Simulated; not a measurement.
# Ba2I2F2, PBE: a self-consistent calculation at fixed positions

Program: an electronic-structure code (development build), plane waves with its own PAW datasets. The cell is a known structure type with other elements put in, at an estimated volume, with no exact symmetry. It was generated, and needn't be a real material.

## Input

Lengths are in Å, energies in eV and positions fractional. Keys for the starting density, mixing and convergence are left out.

```yaml
crystal:
  lattice:
    - [4.59963222, 0.04054234, -0.03818676]
    - [0.04054234, 4.60365193, -0.02501987]
    - [-0.06532906, -0.04280387, 8.08649793]
  atoms:
    - { symbol: Ba, position: [0.228622, 0.263904, 0.173932] }
    - { symbol: Ba, position: [0.713708, 0.715262, 0.832227] }
    - { symbol: I, position: [0.265705, 0.257028, 0.663412] }
    - { symbol: I, position: [0.7774, 0.788675, 0.344073] }
    - { symbol: F, position: [0.728436, 0.247078, 9.0e-05] }
    - { symbol: F, position: [0.253764, 0.779756, 0.016123] }
kpoints:
  mp_grid: { grid: [4, 4, 3], shift: [0.0, 0.5, 0.5] }
magnetization:
  spin_polarized: false
scf:
  occupations: { method: fermi_dirac, width: 0.024 }
  lower_state_search: "off"
hamiltonian:
  pseudopotentials: { kind: paw }
  xc: pbe
basis:
  ecutwfc: 420
```

## Result

- Free energy: -28553.1475 eV per cell, -4758.8579 eV per atom (its zero depends on the PAW datasets)
- Energy extrapolated to zero smearing: -28553.1475 eV per cell
- Valence electrons: 68
- k-points at the start of the run: 24
- Spin: not polarised

Electrons near each atom are the smooth valence density's integral over a sphere (radii in Å: Ba 1.40, I 1.40, F 0.96). The spheres may overlap, only waves up to 11 Å⁻¹ are summed, and the values aren't ionic charges.

| Atom | Electrons |
|---|---|
| Ba 1 | 7.36 |
| Ba 2 | 7.36 |
| I 3 | 15.18 |
| I 4 | 15.17 |
| F 5 | 6.70 |
| F 6 | 6.70 |

Long-wave Fourier components of the smooth valence density, as the integral over the cell of the density times exp(-iG·r), in electrons:

| h k l | d, Å | Re | Im |
|---|---|---|---|
| 0 0 1 | 8.085 | 4.65 | -0.47 |
| 0 1 0 | 4.603 | 2.14 | -0.61 |
| 1 0 0 | 4.599 | -0.60 | -0.29 |
| 0 0 2 | 4.043 | -4.03 | -0.54 |
| 1 0 -1 | 4.026 | -13.1 | 4.18 |
| 0 1 -1 | 4.018 | -13.3 | 3.37 |
| 0 1 1 | 3.982 | 11.5 | -3.99 |
| 1 0 1 | 3.970 | 9.48 | -4.78 |
| 1 1 0 | 3.282 | -17.0 | 3.74 |
| 1 -1 0 | 3.225 | 17.8 | -0.54 |
| 1 1 -1 | 3.062 | 15.0 | -3.13 |
| 1 0 -2 | 3.061 | 24.6 | -0.25 |
| 0 1 -2 | 3.053 | 24.1 | -1.04 |
| 0 1 2 | 3.022 | -21.9 | 3.12 |

This state isn't known to be the ground state.
